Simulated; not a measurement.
# Fe2Br2O2, PBE with spin-orbit coupling: a self-consistent calculation at fixed positions

Program: an electronic-structure code (development build), plane waves with its own PAW datasets. The cell is a known structure type with other elements put in, then strained and with its atoms displaced. It was generated, and needn't be a real material.

## Input

Lengths are in Å, energies in eV and positions fractional. Keys for the starting density, mixing and convergence are left out.

```yaml
crystal:
  lattice:
    - [3.821218, -0.07311, 0.000635]
    - [-0.153125, 7.83126, -0.286981]
    - [0.000555, -0.119693, 3.410962]
  atoms:
    - { symbol: Fe, position: [0.243338, 0.119463, 0.774337], spin: 4, spin_axis: [0.4471, -0.03991, 0.89359] }
    - { symbol: Fe, position: [0.803104, 0.883835, 0.216891], spin: 4, spin_axis: [0.44717, 0.02282, -0.89416] }
    - { symbol: Br, position: [0.253051, 0.335713, 0.237691] }
    - { symbol: Br, position: [0.763661, 0.662092, 0.732749] }
    - { symbol: O, position: [0.270188, 0.956922, 0.233791] }
    - { symbol: O, position: [0.730809, 0.04573, 0.783474] }
kpoints:
  mp_grid: { grid: [5, 3, 5], shift: [0.0, 0.0, 0.0] }
magnetization:
  noncollinear: true
  spin_orbit: true
scf:
  occupations: { method: fermi_dirac }
hamiltonian:
  pseudopotentials: { kind: paw_fr }
  xc: pbe
basis:
  ecutwfc: 420
```

## Result

- Free energy: -15662.7035 eV per cell, -2610.4506 eV per atom (its zero depends on the PAW datasets)
- Energy extrapolated to zero smearing: -15662.6422 eV per cell
- Valence electrons: 58
- k-points at the start of the run: 75
- Spin: spinor wavefunctions
- Total spin moment of the cell: about (-0.1, 0.0, 0.0) μB

Electrons near each atom are the smooth valence density's integral over a sphere (radii in Å: Fe 1.40, Br 1.40, O 0.95). The spheres may overlap, only waves up to 11 Å⁻¹ are summed, and the values aren't ionic charges. The spin moments are the program's own, under a smooth weight round each atom that overlaps its neighbours', so an atom can show some of a neighbour's spin and they needn't add up to the total.

| Atom | Electrons | Spin moment (x, y, z), μB |
|---|---|---|
| Fe 1 | 15.74 | 1.01, -1.98, 2.60 |
| Fe 2 | 15.78 | -1.05, 1.98, -2.60 |
| Br 3 | 6.20 | 0.07, -0.13, 0.17 |
| Br 4 | 6.16 | -0.06, 0.12, -0.16 |
| O 5 | 5.66 | -0.07, 0.13, -0.17 |
| O 6 | 5.65 | 0.04, -0.08, 0.10 |

Long-wave Fourier components of the smooth valence density, as its integral over the cell times exp(-iG·r), in electrons:

| h k l | d, Å | Re | Im |
|---|---|---|---|
| 0 1 0 | 7.812 | 26.8 | -0.36 |
| 0 2 0 | 3.906 | 6.93 | -0.26 |
| 1 0 0 | 3.819 | 3.68 | -0.69 |
| 1 -1 0 | 3.485 | 21.4 | -3.00 |
| 0 0 1 | 3.404 | 5.75 | 0.05 |
| 1 1 0 | 3.380 | -16.9 | 2.22 |
| 0 1 -1 | 3.206 | -7.93 | -0.08 |
| 0 1 1 | 3.042 | 16.8 | -0.44 |
| 1 -2 0 | 2.785 | 11.6 | -2.46 |
| 1 2 0 | 2.679 | -12.7 | 3.16 |
| 0 2 -1 | 2.663 | -27.3 | 1.16 |
| 0 3 0 | 2.604 | -2.97 | 0.35 |
| 1 0 -1 | 2.543 | -7.22 | 3.11 |
| 1 0 1 | 2.539 | 8.40 | -2.13 |

This state isn't known to be the ground state.
